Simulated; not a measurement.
# SbTm, a composed functional: a self-consistent calculation at fixed positions

Program: an electronic-structure code (development build), plane waves with its own PAW datasets. The cell matches entry 1539392 of the Crystallography Open Database, at 0.994 times its volume per atom.

## Input

Lengths are in Å, energies in eV and positions fractional. Keys for the starting density, mixing and convergence are left out.

```yaml
crystal:
  lattice:
    - [0.0, 3.04672427, 3.04672427]
    - [3.04672427, 0.0, 3.04672427]
    - [3.04672427, 3.04672427, 0.0]
  atoms:
    - { symbol: Sb, position: [0.0, 0.0, 0.0] }
    - { symbol: Tm, position: [0.5, 0.5, 0.5], spin: 2.0 }
kpoints:
  mp_grid: { grid: [5, 5, 5], shift: [0, 0, 0] }
magnetization:
  spin_polarized: true
scf:
  occupations: { method: fermi_dirac, width: 0.0208 }
hamiltonian:
  pseudopotentials: { kind: paw }
  xc: { exchange: pbesol, correlation: pbesol, exx: { coeff: 0.356 } }
basis:
  ecutwfc: 420
```

## Result

- Free energy: -19284.1504 eV per cell, -9642.0752 eV per atom (its zero depends on the PAW datasets)
- Energy extrapolated to zero smearing: -19284.1503 eV per cell
- Valence electrons: 38
- k-points at the start of the run: 10
- Spin: collinear
- Total spin moment of the cell: about 2.0 μB

Electrons near each atom are the smooth valence density's integral over a sphere (radii in Å: Sb 1.40, Tm 1.40). The spheres may overlap, only waves up to 11 Å⁻¹ are summed, and the values aren't ionic charges. The spin moments are the program's own, from other spheres that don't overlap.

| Atom | Electrons | Spin moment, μB |
|---|---|---|
| Sb 1 | 13.37 | -0.02 |
| Tm 2 | 20.55 | 2.01 |

Long-wave Fourier components of the smooth valence density, as its integral over the cell times exp(-iG·r), in electrons:

| h k l | d, Å | Re | Im |
|---|---|---|---|
| 0 0 1 | 3.518 | -6.73 | 0.00 |
| 0 1 0 | 3.518 | -6.73 | 0.00 |
| 1 0 0 | 3.518 | -6.73 | 0.00 |
| 1 1 1 | 3.518 | -6.73 | 0.00 |
| 0 1 1 | 3.047 | 24.7 | 0.00 |
| 1 0 1 | 3.047 | 24.7 | 0.00 |
| 1 1 0 | 3.047 | 24.6 | 0.00 |
| 0 1 -1 | 2.154 | 18.6 | 0.00 |
| 1 0 -1 | 2.154 | 18.6 | 0.00 |
| 1 1 2 | 2.154 | 18.6 | 0.00 |
| 1 2 1 | 2.154 | 18.6 | 0.00 |
| 1 -1 0 | 2.154 | 18.6 | 0.00 |
| 2 1 1 | 2.154 | 18.6 | 0.00 |
| 0 1 2 | 1.837 | -5.35 | 0.00 |

This state isn't known to be the ground state. An open f shell has many self-consistent states, and a run often ends in a higher one.
